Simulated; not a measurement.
# MoKRb2F6, PBE: a self-consistent calculation at fixed positions

Program: an electronic-structure code (development build), plane waves with its own PAW datasets. The cell is disordered. It was generated, and needn't be a real material.

## Input

Lengths are in Å, energies in eV and positions fractional. Keys for the starting density, mixing and convergence are left out.

```yaml
crystal:
  lattice:
    - [5.001372, 0.370347, 0.709741]
    - [-0.389574, 5.887473, 1.812422]
    - [0.095798, -0.911834, 5.992119]
  atoms:
    - { symbol: Mo, position: [0.608623, 0.773443, 0.416841] }
    - { symbol: K, position: [0.33751, 0.534676, 0.885647] }
    - { symbol: Rb, position: [0.719737, 0.004653, 0.874057] }
    - { symbol: Rb, position: [0.107644, 0.107291, 0.313566] }
    - { symbol: F, position: [0.518605, 0.290758, 0.443554] }
    - { symbol: F, position: [0.933997, 0.389793, 0.65716] }
    - { symbol: F, position: [0.241644, 0.441307, 0.506473] }
    - { symbol: F, position: [0.615728, 0.289104, 0.169069] }
    - { symbol: F, position: [0.980116, 0.596518, 0.27043] }
    - { symbol: F, position: [0.06059, 0.728083, 0.588319] }
kpoints:
  mp_grid: { grid: [4, 3, 3], shift: [0.0, 0.5, 0.5] }
magnetization:
  spin_polarized: false
scf:
  occupations: { method: fermi_dirac }
  lower_state_search: "off"
hamiltonian:
  pseudopotentials: { kind: paw }
  xc: pbe
basis:
  ecutwfc: 420
```

## Result

- Free energy: -17866.9124 eV per cell, -1786.6912 eV per atom (its zero depends on the PAW datasets)
- Energy extrapolated to zero smearing: -17866.6732 eV per cell
- Valence electrons: 83
- k-points at the start of the run: 19
- Spin: not polarised

Electrons near each atom are the smooth valence density's integral over a sphere (radii in Å: Mo 1.40, K 1.40, Rb 1.40, F 0.96). The spheres may overlap, only waves up to 11 Å⁻¹ are summed, and the values aren't ionic charges.

| Atom | Electrons |
|---|---|
| Mo 1 | 12.12 |
| K 2 | 7.87 |
| Rb 3 | 7.50 |
| Rb 4 | 7.51 |
| F 5 | 6.63 |
| F 6 | 6.63 |
| F 7 | 6.60 |
| F 8 | 6.67 |
| F 9 | 6.62 |
| F 10 | 6.64 |

Long-wave Fourier components of the smooth valence density, as its integral over the cell times exp(-iG·r), in electrons:

| h k l | d, Å | Re | Im |
|---|---|---|---|
| 0 1 0 | 6.104 | -14.0 | -0.52 |
| 0 0 1 | 5.940 | -22.0 | -7.81 |
| 1 0 0 | 5.011 | -0.69 | 3.23 |
| 0 1 1 | 4.591 | 3.79 | -8.02 |
| 1 0 1 | 4.120 | -0.77 | 8.53 |
| 0 1 -1 | 3.986 | 9.43 | -2.12 |
| 1 1 0 | 3.928 | -4.37 | 16.0 |
| 1 -1 0 | 3.820 | -2.64 | 5.76 |
| 1 1 1 | 3.624 | 6.22 | 5.96 |
| 1 0 -1 | 3.594 | -7.34 | -0.86 |
| 1 -1 1 | 3.238 | -14.8 | -3.50 |
| 1 -1 -1 | 3.188 | 9.30 | 7.60 |
| 0 2 0 | 3.052 | -5.82 | 3.48 |
| 1 1 -1 | 3.013 | 13.8 | -1.16 |

This state isn't known to be the ground state.
